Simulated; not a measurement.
# Na15Cl16, r2SCAN: a self-consistent calculation at fixed positions

Program: an electronic-structure code (development build), plane waves with its own PAW datasets. The cell is a crystal's, with a point defect. It was generated, and needn't be a real material.

## Input

Lengths are in Å, energies in eV and positions fractional. Keys for the starting density, mixing and convergence are left out.

```yaml
crystal:
  lattice:
    - [-5.6278969, 5.6278969, 5.6278969]
    - [5.6278969, -5.6278969, 5.6278969]
    - [5.6278969, 5.6278969, -5.6278969]
  atoms:
    - { symbol: Na, position: [0.0, 0.25, 0.75] }
    - { symbol: Na, position: [0.0, 0.5, 0.5] }
    - { symbol: Na, position: [0.0, 0.75, 0.25] }
    - { symbol: Na, position: [0.25, 0.0, 0.75] }
    - { symbol: Na, position: [0.25, 0.25, 0.5] }
    - { symbol: Na, position: [0.25, 0.5, 0.25] }
    - { symbol: Na, position: [0.25, 0.75, 0.0] }
    - { symbol: Na, position: [0.5, 0.0, 0.5] }
    - { symbol: Na, position: [0.5, 0.25, 0.25] }
    - { symbol: Na, position: [0.5, 0.5, 0.0] }
    - { symbol: Na, position: [0.5, 0.75, 0.75] }
    - { symbol: Na, position: [0.75, 0.0, 0.25] }
    - { symbol: Na, position: [0.75, 0.25, 0.0] }
    - { symbol: Na, position: [0.75, 0.5, 0.75] }
    - { symbol: Na, position: [0.75, 0.75, 0.5] }
    - { symbol: Cl, position: [0.5, 0.5, 0.5] }
    - { symbol: Cl, position: [0.5, 0.75, 0.25] }
    - { symbol: Cl, position: [0.5, 0.0, 0.0] }
    - { symbol: Cl, position: [0.5, 0.25, 0.75] }
    - { symbol: Cl, position: [0.75, 0.5, 0.25] }
    - { symbol: Cl, position: [0.749551706, 0.749551706, 0.0], spin: 0.1667 }
    - { symbol: Cl, position: [0.749551706, 0.0, 0.749551706], spin: 0.1667 }
    - { symbol: Cl, position: [0.75, 0.25, 0.5] }
    - { symbol: Cl, position: [0.0, 0.5, 0.0] }
    - { symbol: Cl, position: [0.0, 0.749551706, 0.749551706], spin: 0.1667 }
    - { symbol: Cl, position: [0.0, 0.0, 0.5] }
    - { symbol: Cl, position: [0.0, 0.250448294, 0.250448294], spin: 0.1667 }
    - { symbol: Cl, position: [0.25, 0.5, 0.75] }
    - { symbol: Cl, position: [0.25, 0.75, 0.5] }
    - { symbol: Cl, position: [0.250448294, 0.0, 0.250448294], spin: 0.1667 }
    - { symbol: Cl, position: [0.250448294, 0.250448294, 0.0], spin: 0.1667 }
kpoints:
  mp_grid: { grid: [3, 3, 3], shift: [0.0, 0.0, 0.0] }
magnetization:
  spin_polarized: true
scf:
  occupations: { method: gaussian, width: 0.0996 }
hamiltonian:
  pseudopotentials: { kind: paw }
  xc: r2scan
basis:
  ecutwfc: 500
```

## Result

- Free energy: -39727.0294 eV per cell, -1281.5171 eV per atom (its zero depends on the PAW datasets)
- Energy extrapolated to zero smearing: -39726.9861 eV per cell
- Valence electrons: 247
- k-points at the start of the run: 4
- Spin: collinear

Electrons near each atom are the smooth valence density's integral over a sphere (radii in Å: Na 1.40, Cl 1.28). The spheres may overlap, only waves up to 11 Å⁻¹ are summed, and the values aren't ionic charges. The spin moments are the program's own, from other spheres that don't overlap.

| Atom | Electrons | Spin moment, μB |
|---|---|---|
| Na 1 | 8.25 | 0.00 |
| Na 2 | 8.26 | 0.00 |
| Na 3 | 8.25 | 0.00 |
| Na 4 | 8.25 | 0.00 |
| Na 5 | 8.25 | 0.00 |
| Na 6 | 8.25 | 0.00 |
| Na 7 | 8.25 | 0.00 |
| Na 8 | 8.26 | 0.00 |
| Na 9 | 8.25 | 0.00 |
| Na 10 | 8.26 | 0.00 |
| Na 11 | 8.25 | 0.00 |
| Na 12 | 8.25 | 0.00 |
| Na 13 | 8.25 | 0.00 |
| Na 14 | 8.25 | 0.00 |
| Na 15 | 8.25 | 0.00 |
| Cl 16 | 6.26 | 0.01 |
| Cl 17 | 6.25 | 0.02 |
| Cl 18 | 6.26 | 0.01 |
| Cl 19 | 6.25 | 0.02 |
| Cl 20 | 6.25 | 0.02 |
| Cl 21 | 6.20 | 0.11 |
| Cl 22 | 6.20 | 0.11 |
| Cl 23 | 6.25 | 0.02 |
| Cl 24 | 6.26 | 0.01 |
| Cl 25 | 6.20 | 0.11 |
| Cl 26 | 6.26 | 0.01 |
| Cl 27 | 6.20 | 0.11 |
| Cl 28 | 6.25 | 0.02 |
| Cl 29 | 6.25 | 0.02 |
| Cl 30 | 6.20 | 0.11 |
| Cl 31 | 6.20 | 0.11 |

Long-wave Fourier components of the smooth valence density, as its integral over the cell times exp(-iG·r), in electrons:

| h k l | d, Å | Re | Im |
|---|---|---|---|
| 1 0 -1 | 7.959 | -8.40 | 0.00 |
| 1 -1 0 | 7.959 | -8.40 | 0.00 |
| 0 0 1 | 7.959 | -8.40 | 0.00 |
| 0 1 0 | 7.959 | -8.40 | 0.00 |
| 0 1 -1 | 7.959 | -8.40 | 0.00 |
| 1 0 0 | 7.959 | -8.40 | 0.00 |
| 1 -1 -1 | 5.628 | -7.91 | 0.00 |
| 1 1 -1 | 5.628 | -7.91 | 0.00 |
| 1 -1 1 | 5.628 | -7.91 | 0.00 |
| 2 -1 -1 | 4.595 | -7.62 | 0.00 |
| 2 0 -1 | 4.595 | -7.62 | 0.00 |
| 2 -1 0 | 4.595 | -7.62 | 0.00 |
| 0 1 1 | 4.595 | -7.62 | 0.00 |
| 0 1 -2 | 4.595 | -7.62 | 0.00 |

This state isn't known to be the ground state.
